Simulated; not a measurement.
# La2Br2, PBE: a self-consistent calculation at fixed positions

Program: an electronic-structure code (development build), plane waves with its own PAW datasets. The cell is a known structure type with other elements put in, then strained and with its atoms displaced. It was generated, and needn't be a real material.

## Input

Lengths are in Å, energies in eV and positions fractional. Keys for the starting density, mixing and convergence are left out.

```yaml
crystal:
  lattice:
    - [4.370281, 0.095139, -0.192755]
    - [-2.102748, 3.663731, 0.17005]
    - [-2.589863, 1.380271, 9.718411]
  atoms:
    - { symbol: La, position: [0.15286, 0.723061, 0.656401] }
    - { symbol: La, position: [0.737099, 0.101991, 0.328778] }
    - { symbol: Br, position: [0.37644, 0.565053, 0.136136] }
    - { symbol: Br, position: [0.598878, 0.370138, 0.832787] }
kpoints:
  mp_grid: { grid: [5, 5, 2], shift: [0.0, 0.0, 0.5] }
magnetization:
  spin_polarized: false
scf:
  occupations: { method: fermi_dirac, width: 0.0111 }
  lower_state_search: "off"
hamiltonian:
  pseudopotentials: { kind: paw }
  xc: pbe
basis:
  ecutwfc: 420
```

## Result

- Free energy: -18071.0256 eV per cell, -4517.7564 eV per atom (its zero depends on the PAW datasets)
- Energy extrapolated to zero smearing: -18071.0255 eV per cell
- Valence electrons: 36
- k-points at the start of the run: 25
- Spin: not polarised

Electrons near each atom are the smooth valence density's integral over a sphere (radii in Å: La 1.40, Br 1.40). The spheres may overlap, only waves up to 11 Å⁻¹ are summed, and the values aren't ionic charges.

| Atom | Electrons |
|---|---|
| La 1 | 8.16 |
| La 2 | 8.13 |
| Br 3 | 6.10 |
| Br 4 | 6.13 |

Long-wave Fourier components of the smooth valence density, as its integral over the cell times exp(-iG·r), in electrons:

| h k l | d, Å | Re | Im |
|---|---|---|---|
| 0 0 1 | 9.563 | -2.70 | 0.25 |
| 0 0 2 | 4.781 | -9.43 | -1.24 |
| 1 0 0 | 3.771 | -3.49 | 0.45 |
| 1 0 -1 | 3.757 | -9.29 | -3.08 |
| 1 -1 -1 | 3.696 | -5.88 | 1.38 |
| 0 1 0 | 3.656 | -2.92 | 0.74 |
| 0 1 1 | 3.626 | -8.46 | -5.74 |
| 1 -1 0 | 3.483 | -5.84 | 1.36 |
| 1 -1 -2 | 3.412 | 1.52 | -0.29 |
| 1 0 1 | 3.303 | -0.51 | 1.40 |
| 1 0 -2 | 3.275 | 12.1 | 0.96 |
| 0 1 -1 | 3.237 | -1.36 | 2.05 |
| 0 0 3 | 3.188 | 2.77 | -0.58 |
| 0 1 2 | 3.175 | 9.19 | 5.27 |

This state isn't known to be the ground state.
